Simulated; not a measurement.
# SeLu, a composed functional: a self-consistent calculation at fixed positions

Program: an electronic-structure code (development build), plane waves with its own PAW datasets. The cell matches entry 1538176 of the Crystallography Open Database, at 1.016 times its volume per atom.

## Input

Lengths are in Å, energies in eV and positions fractional. Keys for the starting density, mixing and convergence are left out.

```yaml
crystal:
  lattice:
    - [0.0, 2.803247, 2.803247]
    - [2.803247, 0.0, 2.803247]
    - [2.803247, 2.803247, 0.0]
  atoms:
    - { symbol: Se, position: [0.5, 0.5, 0.5] }
    - { symbol: Lu, position: [0.0, 0.0, 0.0] }
kpoints:
  mp_grid: { grid: [3, 3, 3], shift: [0, 0, 0] }
magnetization:
  spin_polarized: false
scf:
  occupations: { method: fermi_dirac }
hamiltonian:
  pseudopotentials: { kind: paw }
  xc: { exchange: pbesol, correlation: pbesol, exx: { coeff: 0.322 } }
basis:
  ecutwfc: 420
```

## Result

The hybrid ran on the mesh above. Its free energy and density were then corrected to a 6×6×6 mesh, by adding the change that a PBEsol run showed between the two meshes.

- Free energy: -20097.7357 eV per cell, -10048.8679 eV per atom (its zero depends on the PAW datasets)
- Valence electrons: 41
- k-points at the start of the run: 4
- Spin: not polarised

Electrons near each atom are the smooth valence density's integral over a sphere (radii in Å: Se 1.40, Lu 1.40). The spheres may overlap, only waves up to 11 Å⁻¹ are summed, and the values aren't ionic charges.

| Atom | Electrons |
|---|---|
| Se 1 | 15.29 |
| Lu 2 | 22.90 |

Long-wave Fourier components of the smooth valence density, as its integral over the cell times exp(-iG·r), in electrons:

| h k l | d, Å | Re | Im |
|---|---|---|---|
| 0 0 1 | 3.237 | 6.45 | 0.00 |
| 0 1 0 | 3.237 | 6.45 | 0.00 |
| 1 0 0 | 3.237 | 6.45 | 0.00 |
| 1 1 1 | 3.237 | 6.45 | 0.00 |
| 0 1 1 | 2.803 | 26.9 | 0.00 |
| 1 0 1 | 2.803 | 26.9 | 0.00 |
| 1 1 0 | 2.803 | 26.9 | 0.00 |
| 0 1 -1 | 1.982 | 20.1 | 0.00 |
| 1 0 -1 | 1.982 | 20.1 | 0.00 |
| 1 1 2 | 1.982 | 20.1 | 0.00 |
| 1 2 1 | 1.982 | 20.1 | 0.00 |
| 1 -1 0 | 1.982 | 20.1 | 0.00 |
| 2 1 1 | 1.982 | 20.1 | 0.00 |
| 0 1 2 | 1.690 | 3.87 | 0.00 |

This state isn't known to be the ground state.
